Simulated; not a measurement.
# Si2Ag2Gd, PBE0: a self-consistent calculation at fixed positions

Program: an electronic-structure code (development build), plane waves with its own PAW datasets. The cell matches entry 1509806 of the Crystallography Open Database, at 0.976 times its volume per atom.

## Input

Lengths are in Å, energies in eV and positions fractional. Keys for the starting density, mixing and convergence are left out.

```yaml
crystal:
  lattice:
    - [-2.05847493, 2.05847493, 5.3105777]
    - [2.05847493, -2.05847493, 5.3105777]
    - [2.05847493, 2.05847493, -5.3105777]
  atoms:
    - { symbol: Si, position: [0.375, 0.375, 0.0] }
    - { symbol: Si, position: [0.625, 0.625, 0.0] }
    - { symbol: Ag, position: [0.75, 0.25, 0.5] }
    - { symbol: Ag, position: [0.25, 0.75, 0.5] }
    - { symbol: Gd, position: [0.0, 0.0, 0.0], spin: 7.0 }
kpoints:
  mp_grid: { grid: [5, 5, 6], shift: [0, 0, 0] }
magnetization:
  spin_polarized: true
scf:
  occupations: { method: fermi_dirac, width: 0.0583 }
hamiltonian:
  pseudopotentials: { kind: paw }
  xc: pbe0
basis:
  ecutwfc: 420
```

## Result

- Free energy: -25793.9057 eV per cell, -5158.7811 eV per atom (its zero depends on the PAW datasets)
- Energy extrapolated to zero smearing: -25793.9053 eV per cell
- Valence electrons: 64
- k-points at the start of the run: 48
- Spin: collinear
- Total spin moment of the cell: about 7.0 μB

Electrons near each atom are the smooth valence density's integral over a sphere (radii in Å: Si 1.40, Ag 1.40, Gd 1.40). The spheres may overlap, only waves up to 11 Å⁻¹ are summed, and the values aren't ionic charges. The spin moments are the program's own, from other spheres that don't overlap.

| Atom | Electrons | Spin moment, μB |
|---|---|---|
| Si 1 | 3.58 | -0.03 |
| Si 2 | 3.58 | -0.03 |
| Ag 3 | 18.51 | -0.01 |
| Ag 4 | 18.51 | -0.01 |
| Gd 5 | 15.60 | 7.09 |

Long-wave Fourier components of the smooth valence density, as its integral over the cell times exp(-iG·r), in electrons:

| h k l | d, Å | Re | Im |
|---|---|---|---|
| 1 1 -1 | 5.311 | -18.3 | 0.00 |
| 0 1 0 | 3.839 | 9.77 | 0.00 |
| 0 1 -1 | 3.839 | 9.77 | 0.00 |
| 1 0 0 | 3.839 | 9.77 | 0.00 |
| 1 0 -1 | 3.839 | 9.77 | 0.00 |
| 0 0 1 | 2.911 | -12.8 | 0.00 |
| 1 -1 0 | 2.911 | -12.8 | 0.00 |
| 1 2 -2 | 2.684 | 10.3 | 0.00 |
| 1 2 -1 | 2.684 | 10.3 | 0.00 |
| 2 1 -2 | 2.684 | 10.3 | 0.00 |
| 2 1 -1 | 2.684 | 10.3 | 0.00 |
| 2 2 -2 | 2.655 | 30.6 | 0.00 |
| 0 2 -1 | 2.553 | 30.9 | 0.00 |
| 1 1 0 | 2.553 | 30.9 | 0.00 |

This state isn't known to be the ground state.
